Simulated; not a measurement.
# O6Sr2CrAs, r2SCAN: a self-consistent calculation at fixed positions

Program: an electronic-structure code (development build), plane waves with its own PAW datasets. The cell is a known structure type with other elements put in, at an estimated volume. It was generated, and needn't be a real material.

## Input

Lengths are in Å, energies in eV and positions fractional. Keys for the starting density, mixing and convergence are left out.

```yaml
crystal:
  lattice:
    - [0.0, 5.27534287, 0.0]
    - [5.27534287, 0.0, 0.0]
    - [2.63767094, 2.63767094, -4.11202366]
  atoms:
    - { symbol: O, position: [0.206, 0.297, 0.0] }
    - { symbol: O, position: [0.297, 0.794, 0.0] }
    - { symbol: O, position: [0.794, 0.703, 0.0] }
    - { symbol: O, position: [0.703, 0.206, 0.0] }
    - { symbol: O, position: [0.28, 0.28, 0.44] }
    - { symbol: O, position: [0.72, 0.72, 0.56] }
    - { symbol: Sr, position: [0.75, 0.25, 0.5] }
    - { symbol: Sr, position: [0.25, 0.75, 0.5] }
    - { symbol: Cr, position: [0.0, 0.0, 0.0], spin: 3.0 }
    - { symbol: As, position: [0.5, 0.5, 0.0] }
kpoints:
  mp_grid: { grid: [4, 4, 5], shift: [0.0, 0.0, 0.0] }
magnetization:
  spin_polarized: true
  magnetic_field: -241.42
scf:
  occupations: { method: cold, width: 0.0537 }
hamiltonian:
  pseudopotentials: { kind: paw }
  xc: r2scan
basis:
  ecutwfc: 500
```

## Result

- Free energy: -18777.4349 eV per cell, -1877.7435 eV per atom (its zero depends on the PAW datasets)
- Energy extrapolated to zero smearing: -18777.4349 eV per cell
- Valence electrons: 85
- k-points at the start of the run: 42
- Spin: collinear
- Total spin moment of the cell: about -3.0 μB

Electrons near each atom are the smooth valence density's integral over a sphere (radii in Å: O 0.95, Sr 1.40, Cr 1.40, As 1.40). The spheres may overlap, only waves up to 11 Å⁻¹ are summed, and the values aren't ionic charges. The spin moments are the program's own, from other spheres that don't overlap.

| Atom | Electrons | Spin moment, μB |
|---|---|---|
| O 1 | 5.81 | -0.04 |
| O 2 | 5.81 | -0.04 |
| O 3 | 5.81 | -0.04 |
| O 4 | 5.81 | -0.04 |
| O 5 | 5.79 | -0.01 |
| O 6 | 5.79 | -0.01 |
| Sr 7 | 8.11 | 0.00 |
| Sr 8 | 8.11 | 0.00 |
| Cr 9 | 14.03 | -2.30 |
| As 10 | 15.90 | -0.01 |

Long-wave Fourier components of the smooth valence density, as its integral over the cell times exp(-iG·r), in electrons:

| h k l | d, Å | Re | Im |
|---|---|---|---|
| 0 1 0 | 4.440 | -2.87 | 0.00 |
| 0 1 1 | 4.440 | -2.87 | 0.00 |
| 1 0 1 | 4.440 | -2.87 | 0.00 |
| 1 0 0 | 4.440 | -2.87 | 0.00 |
| 0 0 1 | 4.112 | 21.0 | 0.00 |
| 1 1 1 | 3.730 | 18.1 | 0.00 |
| 1 -1 0 | 3.730 | 18.1 | 0.00 |
| 1 1 0 | 2.763 | 17.0 | 0.00 |
| 1 1 2 | 2.763 | 17.0 | 0.00 |
| 1 -1 1 | 2.763 | 17.0 | 0.00 |
| 1 -1 -1 | 2.763 | 17.0 | 0.00 |
| 0 2 1 | 2.638 | 19.6 | 0.00 |
| 2 0 1 | 2.638 | 19.6 | 0.00 |
| 1 0 2 | 2.433 | 3.60 | 0.00 |

This state isn't known to be the ground state.
